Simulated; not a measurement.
# CrNiO3, LDA with spin-orbit coupling: a self-consistent calculation at fixed positions

Program: an electronic-structure code (development build), plane waves with its own PAW datasets. The cell is a known structure type with other elements put in, at an estimated volume. It was generated, and needn't be a real material.

## Input

Lengths are in Å, energies in eV and positions fractional. Keys for the starting density, mixing and convergence are left out.

```yaml
crystal:
  lattice:
    - [3.439369, 0.0, 0.0]
    - [0.0, 3.439369, 0.0]
    - [0.0, 0.0, 3.439369]
  atoms:
    - { symbol: Cr, position: [0.0, 0.0, 0.0], spin: 3, spin_axis: [0.44721, 0.0, 0.89443] }
    - { symbol: Ni, position: [0.5, 0.5, 0.5], spin: 2, spin_axis: [0.44721, 0.0, -0.89443] }
    - { symbol: O, position: [0.0, 0.0, 0.5] }
    - { symbol: O, position: [0.5, 0.0, 0.0] }
    - { symbol: O, position: [0.0, 0.5, 0.0] }
kpoints:
  mp_grid: { grid: [5, 5, 5], shift: [0.0, 0.0, 0.0] }
magnetization:
  noncollinear: true
  spin_orbit: true
scf:
  occupations: { method: fermi_dirac }
hamiltonian:
  pseudopotentials: { kind: paw_fr }
  xc: lda
basis:
  ecutwfc: 420
```

## Result

- Free energy: -10758.7562 eV per cell, -2151.7512 eV per atom (its zero depends on the PAW datasets)
- Energy extrapolated to zero smearing: -10758.6619 eV per cell
- Valence electrons: 50
- k-points at the start of the run: 39
- Spin: spinor wavefunctions
- Total spin moment of the cell: about (0.1, 0.0, -0.8) μB

Electrons near each atom are the smooth valence density's integral over a sphere (radii in Å: Cr 1.40, Ni 1.38, O 0.95). The spheres may overlap, only waves up to 11 Å⁻¹ are summed, and the values aren't ionic charges. The spin moments are the program's own, under a smooth weight round each atom that overlaps its neighbours', so an atom can show some of a neighbour's spin and they needn't add up to the total.

| Atom | Electrons | Spin moment (x, y, z), μB |
|---|---|---|
| Cr 1 | 17.63 | -0.05, 0.00, 0.27 |
| Ni 2 | 17.13 | 0.17, 0.00, -0.97 |
| O 3 | 5.87 | 0.00, 0.00, 0.00 |
| O 4 | 5.87 | 0.00, 0.00, 0.00 |
| O 5 | 5.87 | 0.00, 0.00, 0.00 |

Long-wave Fourier components of the smooth valence density, as the integral over the cell of the density times exp(-iG·r), in electrons:

| h k l | d, Å | Re | Im |
|---|---|---|---|
| 0 0 1 | 3.439 | 0.46 | 0.00 |
| 0 1 0 | 3.439 | 0.46 | 0.00 |
| 1 0 0 | 3.439 | 0.46 | 0.00 |
| 0 1 1 | 2.432 | 16.3 | 0.00 |
| 0 1 -1 | 2.432 | 16.3 | 0.00 |
| 1 0 1 | 2.432 | 16.3 | 0.00 |
| 1 0 -1 | 2.432 | 16.3 | 0.00 |
| 1 1 0 | 2.432 | 16.3 | 0.00 |
| 1 -1 0 | 2.432 | 16.3 | 0.00 |
| 1 1 1 | 1.986 | -13.0 | 0.00 |
| 1 1 -1 | 1.986 | -13.0 | 0.00 |
| 1 -1 1 | 1.986 | -13.0 | 0.00 |
| 1 -1 -1 | 1.986 | -13.0 | 0.00 |
| 0 0 2 | 1.720 | 21.9 | 0.00 |

This state isn't known to be the ground state.
